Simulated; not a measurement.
# As8Hg2Sn2Ag4, a composed functional: a self-consistent calculation at fixed positions

Program: an electronic-structure code (development build), plane waves with its own PAW datasets. The cell is a known structure type with other elements put in, at an estimated volume. It was generated, and needn't be a real material.

## Input

Lengths are in Å, energies in eV and positions fractional. Keys for the starting density, mixing and convergence are left out.

```yaml
crystal:
  lattice:
    - [8.287487, 0.0, 0.0]
    - [0.0, 7.189476, 0.0]
    - [0.0, 0.0, 6.846752]
  atoms:
    - { symbol: As, position: [0.0, 0.637, 0.148] }
    - { symbol: As, position: [0.5, 0.363, 0.648] }
    - { symbol: Hg, position: [0.0, 0.6398, 0.53] }
    - { symbol: Hg, position: [0.5, 0.3602, 0.03] }
    - { symbol: As, position: [0.256, 0.178, 0.13] }
    - { symbol: As, position: [0.244, 0.822, 0.63] }
    - { symbol: As, position: [0.744, 0.178, 0.13] }
    - { symbol: As, position: [0.756, 0.822, 0.63] }
    - { symbol: Sn, position: [0.0, 0.339, 0.03] }
    - { symbol: Sn, position: [0.5, 0.661, 0.53] }
    - { symbol: Ag, position: [0.2505, 0.1579, 0.502] }
    - { symbol: Ag, position: [0.2495, 0.8421, 0.002] }
    - { symbol: Ag, position: [0.7495, 0.1579, 0.502] }
    - { symbol: Ag, position: [0.7505, 0.8421, 0.002] }
    - { symbol: As, position: [0.0, 0.32, 0.663] }
    - { symbol: As, position: [0.5, 0.68, 0.163] }
kpoints:
  mp_grid: { grid: [2, 3, 3], shift: [0.0, 0.0, 0.5] }
magnetization:
  spin_polarized: false
scf:
  occupations: { method: fermi_dirac }
  lower_state_search: "off"
hamiltonian:
  pseudopotentials: { kind: paw }
  xc: { exchange: rpbe, correlation: lyp }
basis:
  ecutwfc: 420
```

## Result

- Free energy: -108955.9973 eV per cell, -6809.7498 eV per atom (its zero depends on the PAW datasets)
- Energy extrapolated to zero smearing: -108955.8387 eV per cell
- Valence electrons: 264
- k-points at the start of the run: 8
- Spin: not polarised

Electrons near each atom are the smooth valence density's integral over a sphere (radii in Å: As 1.40, Hg 1.40, Sn 1.40, Ag 1.40). The spheres may overlap, only waves up to 11 Å⁻¹ are summed, and the values aren't ionic charges.

| Atom | Electrons |
|---|---|
| As 1 | 14.19 |
| As 2 | 14.19 |
| Hg 3 | 18.84 |
| Hg 4 | 18.84 |
| As 5 | 14.17 |
| As 6 | 14.17 |
| As 7 | 14.17 |
| As 8 | 14.17 |
| Sn 9 | 12.65 |
| Sn 10 | 12.65 |
| Ag 11 | 18.10 |
| Ag 12 | 18.10 |
| Ag 13 | 18.10 |
| Ag 14 | 18.10 |
| As 15 | 14.13 |
| As 16 | 14.13 |

Long-wave Fourier components of the smooth valence density, as its integral over the cell times exp(-iG·r), in electrons:

| h k l | d, Å | Re | Im |
|---|---|---|---|
| 0 1 0 | 7.189 | -3.70 | 0.00 |
| 1 1 0 | 5.431 | 0.00 | 4.96 |
| 1 -1 0 | 5.431 | 0.00 | -4.96 |
| 1 0 1 | 5.278 | -10.0 | 4.84 |
| 1 0 -1 | 5.278 | -10.0 | -4.84 |
| 0 1 1 | 4.958 | -5.81 | 2.76 |
| 0 1 -1 | 4.958 | 5.81 | 2.76 |
| 1 1 1 | 4.255 | 4.23 | 2.72 |
| 1 1 -1 | 4.255 | 4.23 | -2.72 |
| 1 -1 1 | 4.255 | 4.23 | 2.72 |
| 1 -1 -1 | 4.255 | 4.23 | -2.72 |
| 2 0 0 | 4.144 | -9.35 | 0.00 |
| 0 2 0 | 3.595 | -81.3 | 0.00 |
| 2 1 0 | 3.590 | -102 | 0.00 |

This state isn't known to be the ground state.
